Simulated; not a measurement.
# Cu2Cl2O2, HSE06: a self-consistent calculation at fixed positions

Program: an electronic-structure code (development build), plane waves with its own PAW datasets. The cell is a known structure type with other elements put in, at an estimated volume. It was generated, and needn't be a real material.

## Input

Lengths are in Å, energies in eV and positions fractional. Keys for the starting density, mixing and convergence are left out.

```yaml
crystal:
  lattice:
    - [3.782064, 0.0, 0.0]
    - [0.0, 3.301802, 0.0]
    - [0.0, 0.0, 7.914319]
  atoms:
    - { symbol: Cu, position: [0.0, 0.5, 0.1148], spin: 1.0 }
    - { symbol: Cu, position: [0.5, 0.0, 0.8852], spin: 1.0 }
    - { symbol: Cl, position: [0.0, 0.0, 0.3279] }
    - { symbol: Cl, position: [0.5, 0.5, 0.6721] }
    - { symbol: O, position: [0.0, 0.0, 0.9542] }
    - { symbol: O, position: [0.5, 0.5, 0.0458] }
kpoints:
  mp_grid: { grid: [5, 5, 3], shift: [0, 0, 0] }
magnetization:
  spin_polarized: true
scf:
  occupations: { method: fermi_dirac, width: 0.0204 }
hamiltonian:
  pseudopotentials: { kind: paw }
  xc: hse06
basis:
  ecutwfc: 420
```

## Result

- Free energy: -16539.2651 eV per cell, -2756.5442 eV per atom (its zero depends on the PAW datasets)
- Energy extrapolated to zero smearing: -16539.2651 eV per cell
- Valence electrons: 64
- k-points at the start of the run: 18
- Spin: collinear
- Total spin moment of the cell: about 4.0 μB

Electrons near each atom are the smooth valence density's integral over a sphere (radii in Å: Cu 1.40, Cl 1.28, O 0.95). The spheres may overlap, only waves up to 11 Å⁻¹ are summed, and the values aren't ionic charges. The spin moments are the program's own, from other spheres that don't overlap.

| Atom | Electrons | Spin moment, μB |
|---|---|---|
| Cu 1 | 18.80 | 0.99 |
| Cu 2 | 18.80 | 0.99 |
| Cl 3 | 6.17 | 0.30 |
| Cl 4 | 6.17 | 0.30 |
| O 5 | 5.62 | 0.66 |
| O 6 | 5.62 | 0.66 |

Long-wave Fourier components of the smooth valence density, as its integral over the cell times exp(-iG·r), in electrons:

| h k l | d, Å | Re | Im |
|---|---|---|---|
| 0 0 1 | 7.914 | 32.1 | 0.00 |
| 0 0 2 | 3.957 | 7.24 | 0.00 |
| 1 0 1 | 3.412 | 0.00 | -24.4 |
| 1 0 -1 | 3.412 | 0.00 | 24.4 |
| 0 1 1 | 3.047 | 0.00 | 15.2 |
| 0 1 -1 | 3.047 | 0.00 | -15.2 |
| 1 0 2 | 2.734 | 0.00 | -17.9 |
| 1 0 -2 | 2.734 | 0.00 | 17.9 |
| 0 0 3 | 2.638 | -4.16 | 0.00 |
| 0 1 2 | 2.535 | 0.00 | 34.8 |
| 0 1 -2 | 2.535 | 0.00 | -34.8 |
| 1 1 0 | 2.487 | -13.5 | 0.00 |
| 1 -1 0 | 2.487 | -13.5 | 0.00 |
| 1 1 1 | 2.373 | -14.1 | 0.00 |

This state isn't known to be the ground state.
